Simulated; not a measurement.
# EuGaHSi, a composed functional: a self-consistent calculation at fixed positions

Program: an electronic-structure code (development build), plane waves with its own PAW datasets. The cell is a known structure type with other elements put in, at an estimated volume. It was generated, and needn't be a real material.

## Input

Lengths are in Å, energies in eV and positions fractional. Keys for the starting density, mixing and convergence are left out.

```yaml
crystal:
  lattice:
    - [2.110119, 3.654833, 0.0]
    - [-2.110119, 3.654833, 0.0]
    - [0.0, 0.0, 5.040888]
  atoms:
    - { symbol: Eu, position: [0.0, 0.0, 0.0], spin: 7.0 }
    - { symbol: Ga, position: [0.6667, 0.6666, 0.5494] }
    - { symbol: H, position: [0.6667, 0.6666, 0.9031] }
    - { symbol: Si, position: [0.3333, 0.3334, 0.4444] }
kpoints:
  mp_grid: { grid: [5, 5, 4], shift: [0, 0, 0] }
magnetization:
  spin_polarized: true
scf:
  occupations: { method: fermi_dirac, width: 0.0189 }
hamiltonian:
  pseudopotentials: { kind: paw }
  xc:
    exchange: hjs_pbesol
    correlation: pbesol
    exx: { coeff: 0.217, omega: 0.233 }
basis:
  ecutwfc: 420
```

## Result

- Free energy: -13086.3248 eV per cell, -3271.5812 eV per atom (its zero depends on the PAW datasets)
- Energy extrapolated to zero smearing: -13086.3248 eV per cell
- Valence electrons: 35
- k-points at the start of the run: 33
- Spin: collinear
- Total spin moment of the cell: about 7.0 μB

Electrons near each atom are the smooth valence density's integral over a sphere (radii in Å: Eu 1.40, Ga 1.40, H 0.66, Si 1.40). The spheres may overlap, only waves up to 11 Å⁻¹ are summed, and the values aren't ionic charges. The spin moments are the program's own, from other spheres that don't overlap.

| Atom | Electrons | Spin moment, μB |
|---|---|---|
| Eu 1 | 14.80 | 6.74 |
| Ga 2 | 12.19 | 0.00 |
| H 3 | 0.66 | -0.01 |
| Si 4 | 3.27 | -0.03 |

Long-wave Fourier components of the smooth valence density, as its integral over the cell times exp(-iG·r), in electrons:

| h k l | d, Å | Re | Im |
|---|---|---|---|
| 0 0 1 | 5.041 | 1.09 | 3.01 |
| 0 1 0 | 3.655 | 5.02 | 7.82 |
| 1 0 0 | 3.655 | 5.02 | 7.82 |
| 1 1 0 | 3.655 | 5.02 | -7.82 |
| 0 1 1 | 2.959 | 11.1 | -7.49 |
| 0 1 -1 | 2.959 | 17.2 | -4.72 |
| 1 0 1 | 2.959 | 11.1 | -7.49 |
| 1 0 -1 | 2.959 | 17.2 | -4.72 |
| 1 1 1 | 2.959 | 17.2 | 4.72 |
| 1 1 -1 | 2.959 | 11.1 | 7.49 |
| 0 0 2 | 2.520 | 15.5 | -3.88 |
| 1 -1 0 | 2.110 | 14.4 | 0.00 |
| 1 2 0 | 2.110 | 14.4 | 0.00 |
| 2 1 0 | 2.110 | 14.4 | 0.00 |

This state isn't known to be the ground state.
